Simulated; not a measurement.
# BeCl4, r2SCAN: a self-consistent calculation at fixed positions

Program: an electronic-structure code (development build), plane waves with its own PAW datasets. The system is an isolated atom, molecule or cluster in a periodic box.

## Input

Lengths are in Å, energies in eV and positions fractional. Keys for the starting density, mixing and convergence are left out.

```yaml
crystal:
  lattice:
    - [11.428179, 0.0, 0.0]
    - [0.0, 11.286358, 0.0]
    - [0.0, 0.0, 11.248563]
  atoms:
    - { symbol: Be, position: [0.502695731, 0.500903239, 0.50442271] }
    - { symbol: Cl, position: [0.594972115, 0.40294041, 0.5957057] }
    - { symbol: Cl, position: [0.428305686, 0.408804933, 0.4042943] }
    - { symbol: Cl, position: [0.60205997, 0.59705959, 0.428979375] }
    - { symbol: Cl, position: [0.39794003, 0.574065431, 0.592571507] }
kpoints:
  mp_grid: { grid: [1, 1, 1], shift: [0.0, 0.0, 0.0] }
magnetization:
  spin_polarized: false
scf:
  occupations: { method: fermi_dirac }
  lower_state_search: "off"
hamiltonian:
  pseudopotentials: { kind: paw }
  xc: r2scan
basis:
  ecutwfc: 500
```

## Result

- Free energy: -4428.5878 eV per cell, -885.7176 eV per atom (its zero depends on the PAW datasets)
- Energy extrapolated to zero smearing: -4428.3912 eV per cell
- Valence electrons: 30
- k-points at the start of the run: 1
- Spin: not polarised

Electrons near each atom are the smooth valence density's integral over a sphere (radii in Å: Be 1.31, Cl 1.28). The spheres may overlap, only waves up to 11 Å⁻¹ are summed, and the values aren't ionic charges.

| Atom | Electrons |
|---|---|
| Be 1 | 4.61 |
| Cl 2 | 6.16 |
| Cl 3 | 6.21 |
| Cl 4 | 6.20 |
| Cl 5 | 6.22 |

Long-wave Fourier components of the smooth valence density, as its integral over the cell times exp(-iG·r), in electrons:

| h k l | d, Å | Re | Im |
|---|---|---|---|
| 1 0 0 | 11.428 | -24.0 | 0.88 |
| 0 1 0 | 11.286 | -24.2 | -0.60 |
| 0 0 1 | 11.249 | -24.3 | 0.84 |
| 1 1 0 | 8.030 | 19.5 | 0.54 |
| 1 -1 0 | 8.030 | 19.3 | -1.24 |
| 1 0 1 | 8.017 | 19.6 | -1.33 |
| 1 0 -1 | 8.017 | 19.3 | -0.56 |
| 0 1 1 | 7.967 | 19.8 | -0.69 |
| 0 1 -1 | 7.967 | 19.6 | 1.00 |
| 1 1 1 | 6.536 | -15.9 | 4.13 |
| 1 1 -1 | 6.536 | -15.5 | -4.10 |
| 1 -1 1 | 6.536 | -16.1 | -2.31 |
| 1 -1 -1 | 6.536 | -15.6 | 4.17 |
| 2 0 0 | 5.714 | 10.3 | -0.88 |

This state isn't known to be the ground state.
